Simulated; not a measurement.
# Te6Cs2Si2, a composed functional: a self-consistent calculation at fixed positions

Program: an electronic-structure code (development build), plane waves with its own PAW datasets. The cell is a known structure type with other elements put in, then strained and with its atoms displaced. It was generated, and needn't be a real material.

## Input

Lengths are in Å, energies in eV and positions fractional. Keys for the starting density, mixing and convergence are left out.

```yaml
crystal:
  lattice:
    - [7.387229, -0.179891, 0.0338]
    - [-3.849405, 6.375291, 0.090924]
    - [-3.711717, 2.309668, 7.35532]
  atoms:
    - { symbol: Te, position: [0.902203, 0.734909, 0.741133] }
    - { symbol: Te, position: [0.275215, 0.437722, 0.747454] }
    - { symbol: Te, position: [0.56941, 0.107568, 0.736016] }
    - { symbol: Te, position: [0.079469, 0.268643, 0.241457] }
    - { symbol: Te, position: [0.75187, 0.546055, 0.275879] }
    - { symbol: Te, position: [0.460058, 0.912311, 0.262303] }
    - { symbol: Cs, position: [0.358829, 0.688536, 0.994254] }
    - { symbol: Cs, position: [0.677603, 0.333195, 0.004988] }
    - { symbol: Si, position: [0.062312, 0.930944, 0.172845] }
    - { symbol: Si, position: [0.94386, 0.081731, 0.813751] }
kpoints:
  mp_grid: { grid: [2, 2, 2], shift: [0, 0, 0] }
magnetization:
  spin_polarized: false
scf:
  occupations: { method: gaussian, width: 0.0748 }
hamiltonian:
  pseudopotentials: { kind: paw }
  xc:
    exchange: pbe
    correlation: pbe
    exx: { coeff: 0.404, omega: 0.307 }
basis:
  ecutwfc: 420
```

## Result

The hybrid ran on the mesh above. Its free energy and density were then corrected to a 3×3×3 mesh, by adding the change that a PBE run showed between the two meshes.

- Free energy: -54545.2207 eV per cell, -5454.5221 eV per atom (its zero depends on the PAW datasets)
- Valence electrons: 122
- k-points at the start of the run: 8
- Spin: not polarised

Electrons near each atom are the smooth valence density's integral over a sphere (radii in Å: Te 1.40, Cs 1.40, Si 1.40). The spheres may overlap, only waves up to 11 Å⁻¹ are summed, and the values aren't ionic charges.

| Atom | Electrons |
|---|---|
| Te 1 | 14.04 |
| Te 2 | 14.15 |
| Te 3 | 14.10 |
| Te 4 | 14.08 |
| Te 5 | 14.11 |
| Te 6 | 14.06 |
| Cs 7 | 6.89 |
| Cs 8 | 6.92 |
| Si 9 | 2.98 |
| Si 10 | 3.08 |

Long-wave Fourier components of the smooth valence density, as its integral over the cell times exp(-iG·r), in electrons:

| h k l | d, Å | Re | Im |
|---|---|---|---|
| 0 0 1 | 7.333 | 12.2 | 0.30 |
| 1 -1 -1 | 6.252 | -6.91 | -1.45 |
| 1 0 0 | 6.035 | -6.32 | 4.60 |
| 0 1 0 | 5.982 | -7.22 | -2.52 |
| 1 -1 0 | 5.577 | -6.49 | 0.53 |
| 0 1 1 | 5.534 | -3.55 | -1.76 |
| 1 0 -1 | 5.361 | -4.50 | -0.15 |
| 1 -1 -2 | 4.218 | -3.94 | -0.47 |
| 1 0 1 | 4.177 | 0.37 | -4.11 |
| 0 1 -1 | 4.067 | -1.49 | -0.96 |
| 1 -2 -1 | 3.720 | -26.1 | 1.27 |
| 2 -1 -1 | 3.690 | -15.4 | -0.10 |
| 0 0 2 | 3.666 | -58.0 | 0.43 |
| 0 1 2 | 3.663 | -2.98 | -0.27 |

This state isn't known to be the ground state.
